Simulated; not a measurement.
# Li3LaBi2, PBE: a self-consistent calculation at fixed positions

Program: an electronic-structure code (development build), plane waves with its own PAW datasets. The cell is strained, with displaced atoms. It was generated, and needn't be a real material.

## Input

Lengths are in Å, energies in eV and positions fractional. Keys for the starting density, mixing and convergence are left out.

```yaml
crystal:
  lattice:
    - [4.807781, 0.003126, 0.000298]
    - [-2.401183, 4.174887, -0.002856]
    - [0.000479, -0.005016, 7.720897]
  atoms:
    - { symbol: Li, position: [0.325144, 0.659019, 0.63985] }
    - { symbol: Li, position: [0.660725, 0.329758, 0.35171] }
    - { symbol: Li, position: [0.00448, 0.006982, 0.494265] }
    - { symbol: La, position: [0.00138, 0.99468, 0.997418] }
    - { symbol: Bi, position: [0.342008, 0.670401, 0.2605] }
    - { symbol: Bi, position: [0.668576, 0.324361, 0.750006] }
kpoints:
  mp_grid: { grid: [4, 4, 3], shift: [0.0, 0.0, 0.0] }
magnetization:
  spin_polarized: false
scf:
  occupations: { method: fermi_dirac }
  lower_state_search: "off"
hamiltonian:
  pseudopotentials: { kind: paw }
  xc: pbe
basis:
  ecutwfc: 420
```

## Result

- Free energy: -31661.6650 eV per cell, -5276.9442 eV per atom (its zero depends on the PAW datasets)
- Energy extrapolated to zero smearing: -31661.6571 eV per cell
- Valence electrons: 50
- k-points at the start of the run: 26
- Spin: not polarised

Electrons near each atom are the smooth valence density's integral over a sphere (radii in Å: Li 1.40, La 1.40, Bi 1.40). The spheres may overlap, only waves up to 11 Å⁻¹ are summed, and the values aren't ionic charges.

| Atom | Electrons |
|---|---|
| Li 1 | 2.65 |
| Li 2 | 2.65 |
| Li 3 | 2.44 |
| La 4 | 8.12 |
| Bi 5 | 12.99 |
| Bi 6 | 12.98 |

Long-wave Fourier components of the smooth valence density, as its integral over the cell times exp(-iG·r), in electrons:

| h k l | d, Å | Re | Im |
|---|---|---|---|
| 0 0 1 | 7.721 | 2.26 | -0.01 |
| 0 1 0 | 4.176 | -3.82 | -0.12 |
| 1 0 0 | 4.169 | -4.87 | 0.15 |
| 1 -1 0 | 4.165 | -4.82 | 0.31 |
| 0 0 2 | 3.860 | -13.3 | 1.61 |
| 0 1 -1 | 3.675 | -9.37 | -0.54 |
| 0 1 1 | 3.671 | 19.1 | -0.10 |
| 1 0 -1 | 3.669 | 18.5 | -0.03 |
| 1 0 1 | 3.668 | -8.76 | 1.39 |
| 1 -1 1 | 3.667 | 18.5 | -1.69 |
| 1 -1 -1 | 3.664 | -8.81 | -0.07 |
| 0 1 -2 | 2.837 | 10.5 | 0.47 |
| 1 0 -2 | 2.833 | 15.6 | -0.14 |
| 0 1 2 | 2.833 | 14.7 | 0.30 |

This state isn't known to be the ground state.
